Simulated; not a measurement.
# Ba7F16, r2SCAN: a self-consistent calculation at fixed positions

Program: an electronic-structure code (development build), plane waves with its own PAW datasets. The cell is a crystal's, with a point defect. It was generated, and needn't be a real material.

## Input

Lengths are in Å, energies in eV and positions fractional. Keys for the starting density, mixing and convergence are left out.

```yaml
crystal:
  lattice:
    - [0.0, 6.17865614, 6.17865614]
    - [6.17865614, 0.0, 6.17865614]
    - [6.17865614, 6.17865614, 0.0]
  atoms:
    - { symbol: Ba, position: [0.0, 0.0, 0.5] }
    - { symbol: Ba, position: [0.0, 0.5, 0.0] }
    - { symbol: Ba, position: [0.0, 0.5, 0.5] }
    - { symbol: Ba, position: [0.5, 0.0, 0.0] }
    - { symbol: Ba, position: [0.5, 0.0, 0.5] }
    - { symbol: Ba, position: [0.5, 0.5, 0.0] }
    - { symbol: Ba, position: [0.5, 0.5, 0.5] }
    - { symbol: F, position: [0.125, 0.125, 0.125], spin: 0.25 }
    - { symbol: F, position: [0.125, 0.125, 0.625], spin: 0.25 }
    - { symbol: F, position: [0.125, 0.625, 0.125], spin: 0.25 }
    - { symbol: F, position: [0.125, 0.625, 0.625] }
    - { symbol: F, position: [0.625, 0.125, 0.125], spin: 0.25 }
    - { symbol: F, position: [0.625, 0.125, 0.625] }
    - { symbol: F, position: [0.625, 0.625, 0.125] }
    - { symbol: F, position: [0.625, 0.625, 0.625] }
    - { symbol: F, position: [0.375, 0.375, 0.375] }
    - { symbol: F, position: [0.375, 0.375, 0.875] }
    - { symbol: F, position: [0.375, 0.875, 0.375] }
    - { symbol: F, position: [0.375, 0.875, 0.875], spin: 0.25 }
    - { symbol: F, position: [0.875, 0.375, 0.375] }
    - { symbol: F, position: [0.875, 0.375, 0.875], spin: 0.25 }
    - { symbol: F, position: [0.875, 0.875, 0.375], spin: 0.25 }
    - { symbol: F, position: [0.875, 0.875, 0.875], spin: 0.25 }
kpoints:
  mp_grid: { grid: [3, 3, 3], shift: [0.0, 0.0, 0.0] }
magnetization:
  spin_polarized: true
scf:
  occupations: { method: fermi_dirac }
hamiltonian:
  pseudopotentials: { kind: paw }
  xc: r2scan
basis:
  ecutwfc: 500
```

## Result

- Free energy: -54746.3223 eV per cell, -2380.2749 eV per atom (its zero depends on the PAW datasets)
- Energy extrapolated to zero smearing: -54746.0873 eV per cell
- Valence electrons: 182
- k-points at the start of the run: 4
- Spin: collinear
- Total spin moment of the cell: about 1.8 μB

Electrons near each atom are the smooth valence density's integral over a sphere (radii in Å: Ba 1.40, F 0.96). The spheres may overlap, only waves up to 11 Å⁻¹ are summed, and the values aren't ionic charges. The spin moments are the program's own, from other spheres that don't overlap.

| Atom | Electrons | Spin moment, μB |
|---|---|---|
| Ba 1 | 7.35 | 0.00 |
| Ba 2 | 7.35 | 0.00 |
| Ba 3 | 7.35 | 0.00 |
| Ba 4 | 7.35 | 0.00 |
| Ba 5 | 7.35 | 0.00 |
| Ba 6 | 7.35 | 0.00 |
| Ba 7 | 7.35 | 0.00 |
| F 8 | 6.63 | 0.23 |
| F 9 | 6.63 | 0.23 |
| F 10 | 6.63 | 0.23 |
| F 11 | 6.73 | 0.01 |
| F 12 | 6.63 | 0.23 |
| F 13 | 6.73 | 0.01 |
| F 14 | 6.73 | 0.01 |
| F 15 | 6.73 | 0.01 |
| F 16 | 6.73 | 0.01 |
| F 17 | 6.73 | 0.01 |
| F 18 | 6.73 | 0.01 |
| F 19 | 6.63 | 0.23 |
| F 20 | 6.73 | 0.01 |
| F 21 | 6.63 | 0.23 |
| F 22 | 6.63 | 0.23 |
| F 23 | 6.63 | 0.23 |

Long-wave Fourier components of the smooth valence density, as its integral over the cell times exp(-iG·r), in electrons:

| h k l | d, Å | Re | Im |
|---|---|---|---|
| 0 0 1 | 7.135 | -7.79 | 0.00 |
| 0 1 0 | 7.135 | -7.79 | 0.00 |
| 1 0 0 | 7.135 | -7.79 | 0.00 |
| 1 1 1 | 7.135 | -7.79 | 0.00 |
| 0 1 1 | 6.179 | -7.17 | 0.00 |
| 1 0 1 | 6.179 | -7.17 | 0.00 |
| 1 1 0 | 6.179 | -7.17 | 0.00 |
| 0 1 -1 | 4.369 | -5.66 | 0.00 |
| 1 0 -1 | 4.369 | -5.66 | 0.00 |
| 1 1 2 | 4.369 | -5.66 | 0.00 |
| 1 2 1 | 4.369 | -5.66 | 0.00 |
| 1 -1 0 | 4.369 | -5.66 | 0.00 |
| 2 1 1 | 4.369 | -5.66 | 0.00 |
| 0 1 2 | 3.726 | -4.61 | 0.00 |

This state isn't known to be the ground state.
